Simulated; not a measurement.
# NY, r2SCAN: a self-consistent calculation at fixed positions

Program: an electronic-structure code (development build), plane waves with its own PAW datasets. The cell is a known structure type with other elements put in, at an estimated volume. It was generated, and needn't be a real material.

## Input

Lengths are in Å, energies in eV and positions fractional. Keys for the starting density, mixing and convergence are left out.

```yaml
crystal:
  lattice:
    - [0.0, 2.494061, 2.494061]
    - [2.494061, 0.0, 2.494061]
    - [2.494061, 2.494061, 0.0]
  atoms:
    - { symbol: "N", position: [0.5, 0.5, 0.5] }
    - { symbol: "Y", position: [0.0, 0.0, 0.0] }
kpoints:
  mp_grid: { grid: [6, 6, 6], shift: [0.0, 0.0, 0.0] }
magnetization:
  spin_polarized: false
scf:
  occupations: { method: fermi_dirac }
  lower_state_search: "off"
hamiltonian:
  pseudopotentials: { kind: paw }
  xc: r2scan
basis:
  ecutwfc: 500
```

## Result

- Free energy: -4248.4253 eV per cell, -2124.2127 eV per atom (its zero depends on the PAW datasets)
- Energy extrapolated to zero smearing: -4248.4248 eV per cell
- Valence electrons: 16
- k-points at the start of the run: 16
- Spin: not polarised

Electrons near each atom are the smooth valence density's integral over a sphere (radii in Å: N 1.02, Y 1.40). The spheres may overlap, only waves up to 11 Å⁻¹ are summed, and the values aren't ionic charges.

| Atom | Electrons |
|---|---|
| N 1 | 4.83 |
| Y 2 | 8.91 |

Long-wave Fourier components of the smooth valence density, as its integral over the cell times exp(-iG·r), in electrons:

| h k l | d, Å | Re | Im |
|---|---|---|---|
| 0 0 1 | 2.880 | 1.60 | 0.00 |
| 0 1 0 | 2.880 | 1.60 | 0.00 |
| 1 0 0 | 2.880 | 1.60 | 0.00 |
| 1 1 1 | 2.880 | 1.60 | 0.00 |
| 0 1 1 | 2.494 | 7.12 | 0.00 |
| 1 0 1 | 2.494 | 7.12 | 0.00 |
| 1 1 0 | 2.494 | 7.12 | 0.00 |
| 0 1 -1 | 1.764 | 3.62 | 0.00 |
| 1 0 -1 | 1.764 | 3.62 | 0.00 |
| 1 1 2 | 1.764 | 3.62 | 0.00 |
| 1 -1 0 | 1.764 | 3.62 | 0.00 |
| 1 2 1 | 1.764 | 3.62 | 0.00 |
| 2 1 1 | 1.764 | 3.62 | 0.00 |
| 0 1 2 | 1.504 | 0.33 | 0.00 |

This state isn't known to be the ground state.
